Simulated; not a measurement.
# Ag2P2Na2, PBE: a self-consistent calculation at fixed positions

Program: an electronic-structure code (development build), plane waves with its own PAW datasets. The cell is a known structure type with other elements put in, then strained and with its atoms displaced. It was generated, and needn't be a real material.

## Input

Lengths are in Å, energies in eV and positions fractional. Keys for the starting density, mixing and convergence are left out.

```yaml
crystal:
  lattice:
    - [2.122661, 3.646391, 0.014576]
    - [-2.097526, 3.63188, 0.058233]
    - [-0.080033, 0.077062, 7.691462]
  atoms:
    - { symbol: Ag, position: [0.396873, 0.285261, 0.741203] }
    - { symbol: Ag, position: [0.683163, 0.649513, 0.250681] }
    - { symbol: P, position: [0.347844, 0.287577, 0.265192] }
    - { symbol: P, position: [0.6597, 0.664431, 0.756366] }
    - { symbol: Na, position: [0.000864, 0.993142, 0.006208] }
    - { symbol: Na, position: [0.994174, 0.999492, 0.498599] }
kpoints:
  mp_grid: { grid: [5, 5, 3], shift: [0.0, 0.0, 0.0] }
magnetization:
  spin_polarized: false
scf:
  occupations: { method: fermi_dirac }
  lower_state_search: "off"
hamiltonian:
  pseudopotentials: { kind: paw }
  xc: pbe
basis:
  ecutwfc: 420
```

## Result

- Free energy: -19665.6590 eV per cell, -3277.6098 eV per atom (its zero depends on the PAW datasets)
- Energy extrapolated to zero smearing: -19665.5974 eV per cell
- Valence electrons: 66
- k-points at the start of the run: 38
- Spin: not polarised

Electrons near each atom are the smooth valence density's integral over a sphere (radii in Å: Ag 1.40, P 1.39, Na 1.40). The spheres may overlap, only waves up to 11 Å⁻¹ are summed, and the values aren't ionic charges.

| Atom | Electrons |
|---|---|
| Ag 1 | 18.29 |
| Ag 2 | 18.25 |
| P 3 | 4.54 |
| P 4 | 4.59 |
| Na 5 | 8.31 |
| Na 6 | 8.34 |

Long-wave Fourier components of the smooth valence density, as its integral over the cell times exp(-iG·r), in electrons:

| h k l | d, Å | Re | Im |
|---|---|---|---|
| 0 0 1 | 7.689 | -1.30 | -0.41 |
| 0 0 2 | 3.845 | -19.9 | -1.19 |
| 1 0 0 | 3.662 | -5.73 | 4.72 |
| 0 1 0 | 3.639 | 0.90 | -2.36 |
| 1 1 0 | 3.639 | -1.48 | 0.80 |
| 0 1 1 | 3.325 | 20.2 | 5.31 |
| 1 0 -1 | 3.316 | -16.1 | 5.83 |
| 1 1 1 | 3.315 | -19.9 | 0.39 |
| 1 0 1 | 3.296 | 17.4 | -5.13 |
| 1 1 -1 | 3.264 | 20.6 | -2.10 |
| 0 1 -1 | 3.254 | -19.7 | -2.82 |
| 0 1 2 | 2.681 | 21.7 | 2.00 |
| 1 1 2 | 2.670 | 25.6 | 0.14 |
| 1 0 -2 | 2.662 | 28.4 | -3.85 |

This state isn't known to be the ground state.
